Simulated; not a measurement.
# Lu7Te2Pd2, r2SCAN: a self-consistent calculation at fixed positions

Program: an electronic-structure code (development build), plane waves with its own PAW datasets. The cell is a crystal's, with a point defect. It was generated, and needn't be a real material.

## Input

Lengths are in Å, energies in eV and positions fractional. Keys for the starting density, mixing and convergence are left out.

```yaml
crystal:
  lattice:
    - [-1.998826, 7.772698, 4.838023]
    - [3.936375, -0.035223, 0.031438]
    - [1.861074, 7.764651, -4.881713]
  atoms:
    - { symbol: Lu, position: [0.012271, 0.984263, 0.98528] }
    - { symbol: Te, position: [0.263575, 0.75825, 0.739554] }
    - { symbol: Lu, position: [0.91333, 0.286506, 0.373981] }
    - { symbol: Lu, position: [0.621595, 0.275655, 0.099507] }
    - { symbol: Pd, position: [0.688127, 0.910896, 0.82719] }
    - { symbol: Pd, position: [0.165446, 0.932604, 0.29479] }
    - { symbol: Lu, position: [0.308483, 0.586588, 0.075225] }
    - { symbol: Lu, position: [0.943634, 0.644657, 0.697426] }
    - { symbol: Lu, position: [0.274658, 0.388081, 0.467958] }
    - { symbol: Te, position: [0.552415, 0.434697, 0.716233] }
    - { symbol: Lu, position: [0.653602, 0.663974, 0.339496] }
kpoints:
  mp_grid: { grid: [3, 5, 2], shift: [0.5, 0.5, 0.5] }
magnetization:
  spin_polarized: false
scf:
  occupations: { method: fermi_dirac, width: 0.038 }
  lower_state_search: "off"
hamiltonian:
  pseudopotentials: { kind: paw }
  xc: r2scan
basis:
  ecutwfc: 500
```

## Result

- Free energy: -131171.6443 eV per cell, -11924.6949 eV per atom (its zero depends on the PAW datasets)
- Energy extrapolated to zero smearing: -131171.6218 eV per cell
- Valence electrons: 243
- k-points at the start of the run: 15
- Spin: not polarised

Electrons near each atom are the smooth valence density's integral over a sphere (radii in Å: Lu 1.40, Te 1.40, Pd 1.40). The spheres may overlap, only waves up to 11 Å⁻¹ are summed, and the values aren't ionic charges.

| Atom | Electrons |
|---|---|
| Lu 1 | 22.70 |
| Te 2 | 14.26 |
| Lu 3 | 22.79 |
| Lu 4 | 22.79 |
| Pd 5 | 17.38 |
| Pd 6 | 17.42 |
| Lu 7 | 22.83 |
| Lu 8 | 22.79 |
| Lu 9 | 22.81 |
| Te 10 | 14.15 |
| Lu 11 | 22.92 |

Long-wave Fourier components of the smooth valence density, as its integral over the cell times exp(-iG·r), in electrons:

| h k l | d, Å | Re | Im |
|---|---|---|---|
| 0 0 1 | 8.278 | 2.82 | -13.6 |
| 1 0 0 | 8.238 | 10.1 | 0.14 |
| 1 0 1 | 7.768 | -16.4 | 10.2 |
| 1 0 -1 | 4.875 | -4.60 | -1.59 |
| 1 0 2 | 4.584 | -13.4 | -6.43 |
| 2 0 1 | 4.563 | -3.75 | 1.07 |
| 0 0 2 | 4.139 | -11.6 | 14.9 |
| 2 0 0 | 4.119 | -15.2 | -19.2 |
| 2 0 2 | 3.884 | 8.01 | 8.67 |
| 1 -1 0 | 3.831 | 20.1 | 1.71 |
| 0 1 1 | 3.799 | 1.68 | 12.3 |
| 0 1 0 | 3.670 | -26.5 | 12.7 |
| 1 -1 -1 | 3.630 | -18.6 | 3.27 |
| 1 -1 1 | 3.342 | 5.88 | -11.7 |

This state isn't known to be the ground state.
